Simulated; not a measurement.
# TbNaS2, PBE0: a self-consistent calculation at fixed positions

Program: an electronic-structure code (development build), plane waves with its own PAW datasets. The cell is a known structure type with other elements put in, at an estimated volume. It was generated, and needn't be a real material.

## Input

Lengths are in Å, energies in eV and positions fractional. Keys for the starting density, mixing and convergence are left out.

```yaml
crystal:
  lattice:
    - [3.949475, 0.0, 0.0]
    - [-1.974738, 3.420349, 0.0]
    - [-1.974738, 1.140116, 6.604062]
  atoms:
    - { symbol: Tb, position: [0.5, 0.5, 0.5], spin: 6.0 }
    - { symbol: Na, position: [0.0, 0.0, 0.0], spin: 0.0 }
    - { symbol: S, position: [0.2426, 0.7574, 0.7278], spin: 0.0 }
    - { symbol: S, position: [0.7574, 0.2426, 0.2722], spin: 0.0 }
kpoints:
  mp_grid: { grid: [3, 3, 2], shift: [0, 0, 0] }
magnetization:
  spin_polarized: true
scf:
  occupations: { method: fermi_dirac, width: 0.029 }
hamiltonian:
  pseudopotentials: { kind: paw }
  xc: pbe0
basis:
  ecutwfc: 420
```

## Result

The hybrid ran on the mesh above. Its free energy and density were then corrected to a 5×5×3 mesh, by adding the change that a PBE run showed between the two meshes.

- Free energy: -13244.0438 eV per cell, -3311.0109 eV per atom (its zero depends on the PAW datasets)
- Valence electrons: 40
- k-points at the start of the run: 8
- Spin: collinear
- Total spin moment of the cell: about 6.0 μB

Electrons near each atom are the smooth valence density's integral over a sphere (radii in Å: Tb 1.40, Na 1.40, S 1.32). The spheres may overlap, only waves up to 11 Å⁻¹ are summed, and the values aren't ionic charges. The spin moments are the program's own, from other spheres that don't overlap.

| Atom | Electrons | Spin moment, μB |
|---|---|---|
| Tb 1 | 16.66 | 5.98 |
| Na 2 | 8.25 | 0.00 |
| S 3 | 5.46 | -0.02 |
| S 4 | 5.46 | -0.02 |

Long-wave Fourier components of the smooth valence density, as its integral over the cell times exp(-iG·r), in electrons:

| h k l | d, Å | Re | Im |
|---|---|---|---|
| 0 0 1 | 6.604 | -9.82 | 0.00 |
| 0 1 0 | 3.370 | -5.15 | 0.00 |
| 1 -1 -1 | 3.370 | -5.15 | 0.00 |
| 1 0 0 | 3.370 | -5.15 | 0.00 |
| 0 0 2 | 3.302 | 13.2 | 0.00 |
| 0 1 1 | 3.233 | 12.9 | 0.00 |
| 1 -1 0 | 3.233 | 12.9 | 0.00 |
| 1 0 -1 | 3.233 | 12.9 | 0.00 |
| 0 1 -1 | 2.814 | 22.1 | 0.00 |
| 1 -1 -2 | 2.814 | 22.1 | 0.00 |
| 1 0 1 | 2.814 | 22.1 | 0.00 |
| 0 1 2 | 2.589 | -2.94 | 0.00 |
| 1 -1 1 | 2.589 | -2.94 | 0.00 |
| 1 0 -2 | 2.589 | -2.94 | 0.00 |

This state isn't known to be the ground state. A hybrid can settle in a wrong state on a partly filled d or f shell, so these values are doubtful.
